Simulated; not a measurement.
# Ti2C2, PBEsol: a self-consistent calculation at fixed positions

Program: an electronic-structure code (development build), plane waves with its own PAW datasets. The cell is strained, with displaced atoms. It was generated, and needn't be a real material.

## Input

Lengths are in Å, energies in eV and positions fractional. Keys for the starting density, mixing and convergence are left out.

```yaml
crystal:
  lattice:
    - [-1.975097, 0.125081, 2.107008]
    - [2.196616, -0.011595, 2.328527]
    - [-0.136676, 4.356312, 0.113486]
  atoms:
    - { symbol: Ti, position: [0.04164, 0.990657, 0.976222] }
    - { symbol: Ti, position: [0.428877, 0.50862, 0.503224] }
    - { symbol: C, position: [0.9994, 0.969318, 0.506168] }
    - { symbol: C, position: [0.450941, 0.523277, 0.98233] }
kpoints:
  mp_grid: { grid: [6, 6, 4], shift: [0.0, 0.0, 0.0] }
magnetization:
  spin_polarized: false
scf:
  occupations: { method: fermi_dirac, width: 0.016 }
  lower_state_search: "off"
hamiltonian:
  pseudopotentials: { kind: paw }
  xc: pbesol
basis:
  ecutwfc: 420
```

## Result

- Free energy: -5443.3925 eV per cell, -1360.8481 eV per atom (its zero depends on the PAW datasets)
- Energy extrapolated to zero smearing: -5443.3924 eV per cell
- Valence electrons: 32
- k-points at the start of the run: 76
- Spin: not polarised

Electrons near each atom are the smooth valence density's integral over a sphere (radii in Å: Ti 1.40, C 1.06). The spheres may overlap, only waves up to 11 Å⁻¹ are summed, and the values aren't ionic charges.

| Atom | Electrons |
|---|---|
| Ti 1 | 11.80 |
| Ti 2 | 11.76 |
| C 3 | 3.97 |
| C 4 | 3.98 |

Long-wave Fourier components of the smooth valence density, as its integral over the cell times exp(-iG·r), in electrons:

| h k l | d, Å | Re | Im |
|---|---|---|---|
| 0 0 1 | 4.344 | -0.11 | 2.06 |
| 0 1 0 | 3.195 | -0.02 | 1.79 |
| 1 0 0 | 2.875 | 0.58 | -5.67 |
| 0 1 -1 | 2.588 | 8.91 | -0.75 |
| 0 1 1 | 2.560 | 8.60 | 0.60 |
| 1 0 1 | 2.496 | 8.16 | 1.16 |
| 1 0 -1 | 2.310 | 7.01 | -0.12 |
| 1 1 0 | 2.206 | 13.4 | 1.54 |
| 0 0 2 | 2.172 | 13.3 | 1.56 |
| 1 -1 0 | 2.074 | 11.5 | 1.15 |
| 1 1 1 | 2.014 | 0.29 | -1.82 |
| 1 1 -1 | 1.923 | 0.14 | -3.62 |
| 1 -1 1 | 1.923 | 0.28 | -1.88 |
| 1 -1 -1 | 1.824 | 0.06 | -3.39 |

This state isn't known to be the ground state.
